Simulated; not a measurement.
# Gd4O3S, PBE: a self-consistent calculation at fixed positions

Program: an electronic-structure code (development build), plane waves with its own PAW datasets. The cell is a crystal's, with a point defect. It was generated, and needn't be a real material.

## Input

Lengths are in Å, energies in eV and positions fractional. Keys for the starting density, mixing and convergence are left out.

```yaml
crystal:
  lattice:
    - [-2.735425, 2.736303, 5.459469]
    - [2.737463, -2.729306, 5.45699]
    - [2.742446, 2.738807, 0.002259]
  atoms:
    - { symbol: Gd, position: [0.022112, 0.998512, 0.005007] }
    - { symbol: Gd, position: [0.998483, 0.48489, 0.502271] }
    - { symbol: Gd, position: [0.495958, 0.992796, 0.507492] }
    - { symbol: Gd, position: [0.503964, 0.489585, 0.99763] }
    - { symbol: O, position: [0.133448, 0.141724, 0.536274] }
    - { symbol: O, position: [0.147524, 0.60926, 0.986852] }
    - { symbol: O, position: [0.636659, 0.104367, 0.96333] }
    - { symbol: S, position: [0.602795, 0.632764, 0.524998] }
kpoints:
  mp_grid: { grid: [3, 3, 5], shift: [0.5, 0.5, 0.0] }
magnetization:
  spin_polarized: false
scf:
  occupations: { method: fermi_dirac }
  lower_state_search: "off"
hamiltonian:
  pseudopotentials: { kind: paw }
  xc: pbe
basis:
  ecutwfc: 420
```

## Result

- Free energy: -39915.9393 eV per cell, -4989.4924 eV per atom (its zero depends on the PAW datasets)
- Energy extrapolated to zero smearing: -39914.4095 eV per cell
- Valence electrons: 96
- k-points at the start of the run: 23
- Spin: not polarised

Electrons near each atom are the smooth valence density's integral over a sphere (radii in Å: Gd 1.40, O 0.95, S 1.32). The spheres may overlap, only waves up to 11 Å⁻¹ are summed, and the values aren't ionic charges.

| Atom | Electrons |
|---|---|
| Gd 1 | 15.87 |
| Gd 2 | 16.02 |
| Gd 3 | 16.16 |
| Gd 4 | 16.27 |
| O 5 | 5.69 |
| O 6 | 5.62 |
| O 7 | 5.61 |
| S 8 | 6.03 |

Long-wave Fourier components of the smooth valence density, as its integral over the cell times exp(-iG·r), in electrons:

| h k l | d, Å | Re | Im |
|---|---|---|---|
| 1 0 0 | 6.313 | -0.79 | -3.37 |
| 0 1 0 | 6.309 | 0.30 | -2.11 |
| 1 1 0 | 5.458 | -0.54 | -3.13 |
| 0 0 1 | 3.876 | 1.44 | 3.98 |
| 1 -1 0 | 3.867 | -1.38 | 1.61 |
| 0 1 1 | 3.305 | 0.07 | 2.19 |
| 1 0 -1 | 3.304 | -0.87 | 1.27 |
| 1 0 1 | 3.302 | -0.98 | -0.86 |
| 0 1 -1 | 3.300 | -1.76 | 0.69 |
| 2 1 0 | 3.293 | -2.25 | -3.94 |
| 1 2 0 | 3.292 | -2.71 | -1.34 |
| 1 1 1 | 3.162 | 44.5 | 16.6 |
| 1 1 -1 | 3.158 | 44.3 | 18.6 |
| 2 0 0 | 3.156 | 42.1 | -19.5 |

This state isn't known to be the ground state.
